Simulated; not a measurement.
# SiNi3, PBE: a self-consistent calculation at fixed positions

Program: an electronic-structure code (development build), plane waves with its own PAW datasets. The cell is a known structure type with other elements put in, then strained and with its atoms displaced. It was generated, and needn't be a real material.

## Input

Lengths are in Å, energies in eV and positions fractional. Keys for the starting density, mixing and convergence are left out.

```yaml
crystal:
  lattice:
    - [3.666364, -0.006772, 0.018997]
    - [-0.006772, 3.65822, -0.050193]
    - [0.018997, -0.050193, 3.617454]
  atoms:
    - { symbol: Si, position: [0.032413, 0.039759, 0.993816] }
    - { symbol: Ni, position: [0.027307, 0.49144, 0.516388] }
    - { symbol: Ni, position: [0.528063, 0.997849, 0.496107] }
    - { symbol: Ni, position: [0.510391, 0.480034, 0.047898] }
kpoints:
  mp_grid: { grid: [5, 5, 5], shift: [0.5, 0.5, 0.0] }
magnetization:
  spin_polarized: false
scf:
  occupations: { method: fermi_dirac }
  lower_state_search: "off"
hamiltonian:
  pseudopotentials: { kind: paw }
  xc: pbe
basis:
  ecutwfc: 420
```

## Result

- Free energy: -18156.3073 eV per cell, -4539.0768 eV per atom (its zero depends on the PAW datasets)
- Energy extrapolated to zero smearing: -18156.2698 eV per cell
- Valence electrons: 58
- k-points at the start of the run: 63
- Spin: not polarised

Electrons near each atom are the smooth valence density's integral over a sphere (radii in Å: Si 1.40, Ni 1.38). The spheres may overlap, only waves up to 11 Å⁻¹ are summed, and the values aren't ionic charges.

| Atom | Electrons |
|---|---|
| Si 1 | 3.49 |
| Ni 2 | 17.84 |
| Ni 3 | 17.81 |
| Ni 4 | 17.83 |

Long-wave Fourier components of the smooth valence density, as its integral over the cell times exp(-iG·r), in electrons:

| h k l | d, Å | Re | Im |
|---|---|---|---|
| 1 0 0 | 3.666 | -13.2 | 0.69 |
| 0 1 0 | 3.657 | -13.1 | -2.90 |
| 0 0 1 | 3.616 | -13.7 | -3.15 |
| 0 1 -1 | 2.608 | -11.1 | -3.31 |
| 1 -1 0 | 2.594 | -11.7 | 2.85 |
| 1 0 1 | 2.588 | -10.8 | 5.91 |
| 1 1 0 | 2.585 | -11.8 | 4.00 |
| 1 0 -1 | 2.561 | -11.8 | -4.71 |
| 0 1 1 | 2.537 | -11.7 | 0.95 |
| 1 -1 1 | 2.135 | 31.1 | -10.5 |
| 1 1 -1 | 2.115 | 31.9 | 1.62 |
| 1 1 1 | 2.091 | 31.9 | -6.47 |
| 1 -1 -1 | 2.081 | 32.0 | -2.43 |
| 2 0 0 | 1.833 | 27.7 | -7.82 |

This state isn't known to be the ground state.
